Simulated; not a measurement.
# Ga4Sc2VF3K, a composed functional: a self-consistent calculation at fixed positions

Program: an electronic-structure code (development build), plane waves with its own PAW datasets. The cell is a stack of two films. It was generated, and needn't be a real material.

## Input

Lengths are in Å, energies in eV and positions fractional. Keys for the starting density, mixing and convergence are left out.

```yaml
crystal:
  lattice:
    - [4.23882, 0.015457, -0.000158]
    - [-0.015728, -4.30497, -0.025255]
    - [-0.000438, 0.068847, 11.556094]
  atoms:
    - { symbol: Ga, position: [0.777815, 0.037948, 0.305298] }
    - { symbol: Ga, position: [0.293814, 0.089809, 0.446474] }
    - { symbol: Sc, position: [0.742733, 0.60099, 0.501218] }
    - { symbol: Sc, position: [0.254744, 0.625561, 0.243574] }
    - { symbol: Ga, position: [0.273373, 0.075145, 0.080744] }
    - { symbol: Ga, position: [0.73179, 0.567538, 0.073194] }
    - { symbol: V, position: [0.715291, 0.880198, 0.686507] }
    - { symbol: F, position: [0.198606, 0.92465, 0.670143] }
    - { symbol: F, position: [0.723415, 0.872652, 0.861431] }
    - { symbol: F, position: [0.698441, 0.380452, 0.685101] }
    - { symbol: K, position: [0.202183, 0.400902, 0.874112] }
kpoints:
  mp_grid: { grid: [4, 4, 2], shift: [0.0, 0.5, 0.0] }
magnetization:
  spin_polarized: false
scf:
  occupations: { method: fermi_dirac }
  lower_state_search: "off"
hamiltonian:
  pseudopotentials: { kind: paw }
  xc:
    exchange: { pbe: { weight: 1.0, kappa: 0.582, mu: 0.1107 } }
    correlation: lda
basis:
  ecutwfc: 420
```

## Result

- Free energy: -26159.0108 eV per cell, -2378.0919 eV per atom (its zero depends on the PAW datasets)
- Energy extrapolated to zero smearing: -26158.8270 eV per cell
- Valence electrons: 117
- k-points at the start of the run: 16
- Spin: not polarised

Electrons near each atom are the smooth valence density's integral over a sphere (radii in Å: Ga 1.40, Sc 1.40, V 1.40, F 0.96, K 1.40). The spheres may overlap, only waves up to 11 Å⁻¹ are summed, and the values aren't ionic charges.

| Atom | Electrons |
|---|---|
| Ga 1 | 12.01 |
| Ga 2 | 12.00 |
| Sc 3 | 9.58 |
| Sc 4 | 9.49 |
| Ga 5 | 11.90 |
| Ga 6 | 11.84 |
| V 7 | 12.17 |
| F 8 | 6.69 |
| F 9 | 6.67 |
| F 10 | 6.70 |
| K 11 | 7.89 |

Long-wave Fourier components of the smooth valence density, as its integral over the cell times exp(-iG·r), in electrons:

| h k l | d, Å | Re | Im |
|---|---|---|---|
| 0 0 1 | 11.556 | -4.42 | -2.98 |
| 0 0 2 | 5.778 | -3.66 | -9.74 |
| 0 1 0 | 4.305 | 14.6 | 8.15 |
| 1 0 0 | 4.239 | -5.76 | 10.1 |
| 0 1 -1 | 4.050 | -5.99 | -0.40 |
| 0 1 1 | 4.018 | -15.3 | -0.98 |
| 1 0 -1 | 3.980 | 12.7 | -4.56 |
| 1 0 1 | 3.979 | -9.97 | -6.14 |
| 0 0 3 | 3.852 | 8.32 | -14.8 |
| 0 1 -2 | 3.472 | -15.2 | -11.5 |
| 0 1 2 | 3.433 | 0.09 | -1.90 |
| 1 0 -2 | 3.418 | -7.28 | -11.3 |
| 1 0 2 | 3.417 | 0.90 | -4.39 |
| 1 -1 0 | 3.031 | 15.4 | -10.3 |

This state isn't known to be the ground state.
